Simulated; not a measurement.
# O6RuBa2Lu, r2SCAN: a self-consistent calculation at fixed positions

Program: an electronic-structure code (development build), plane waves with its own PAW datasets. The cell is a known structure type with other elements put in, at an estimated volume. It was generated, and needn't be a real material.

## Input

Lengths are in Å, energies in eV and positions fractional. Keys for the starting density, mixing and convergence are left out.

```yaml
crystal:
  lattice:
    - [0.0, 4.216487, 4.216487]
    - [4.216487, 0.0, 4.216487]
    - [4.216487, 4.216487, 0.0]
  atoms:
    - { symbol: O, position: [0.7656, 0.2344, 0.2344] }
    - { symbol: O, position: [0.2344, 0.7656, 0.2344] }
    - { symbol: O, position: [0.2344, 0.7656, 0.7656] }
    - { symbol: O, position: [0.7656, 0.2344, 0.7656] }
    - { symbol: O, position: [0.2344, 0.2344, 0.7656] }
    - { symbol: O, position: [0.7656, 0.7656, 0.2344] }
    - { symbol: Ru, position: [0.0, 0.0, 0.0] }
    - { symbol: Ba, position: [0.25, 0.25, 0.25] }
    - { symbol: Ba, position: [0.75, 0.75, 0.75] }
    - { symbol: Lu, position: [0.5, 0.5, 0.5] }
kpoints:
  mp_grid: { grid: [4, 4, 4], shift: [0.0, 0.0, 0.0] }
magnetization:
  spin_polarized: false
scf:
  occupations: { method: methfessel_paxton, width: 0.1347 }
  lower_state_search: "off"
hamiltonian:
  pseudopotentials: { kind: paw }
  xc: r2scan
basis:
  ecutwfc: 500
```

## Result

- Free energy: -35985.6654 eV per cell, -3598.5665 eV per atom (its zero depends on the PAW datasets)
- Energy extrapolated to zero smearing: -35985.6653 eV per cell
- Valence electrons: 97
- k-points at the start of the run: 8
- Spin: not polarised

Electrons near each atom are the smooth valence density's integral over a sphere (radii in Å: O 0.95, Ru 1.40, Ba 1.40, Lu 1.40). The spheres may overlap, only waves up to 11 Å⁻¹ are summed, and the values aren't ionic charges.

| Atom | Electrons |
|---|---|
| O 1 | 5.69 |
| O 2 | 5.69 |
| O 3 | 5.69 |
| O 4 | 5.69 |
| O 5 | 5.69 |
| O 6 | 5.69 |
| Ru 7 | 15.70 |
| Ba 8 | 7.35 |
| Ba 9 | 7.35 |
| Lu 10 | 23.07 |

Long-wave Fourier components of the smooth valence density, as its integral over the cell times exp(-iG·r), in electrons:

| h k l | d, Å | Re | Im |
|---|---|---|---|
| 0 0 1 | 4.869 | -5.14 | 0.00 |
| 0 1 0 | 4.869 | -5.14 | 0.00 |
| 1 0 0 | 4.869 | -5.14 | 0.00 |
| 1 1 1 | 4.869 | -5.14 | 0.00 |
| 0 1 1 | 4.216 | 31.7 | 0.00 |
| 1 0 1 | 4.216 | 31.7 | 0.00 |
| 1 1 0 | 4.216 | 31.7 | 0.00 |
| 0 1 -1 | 2.982 | 24.5 | 0.00 |
| 1 0 -1 | 2.982 | 24.5 | 0.00 |
| 1 1 2 | 2.982 | 24.5 | 0.00 |
| 1 2 1 | 2.982 | 24.5 | 0.00 |
| 1 -1 0 | 2.982 | 24.5 | 0.00 |
| 2 1 1 | 2.982 | 24.5 | 0.00 |
| 0 1 2 | 2.543 | -8.28 | 0.00 |

This state isn't known to be the ground state.
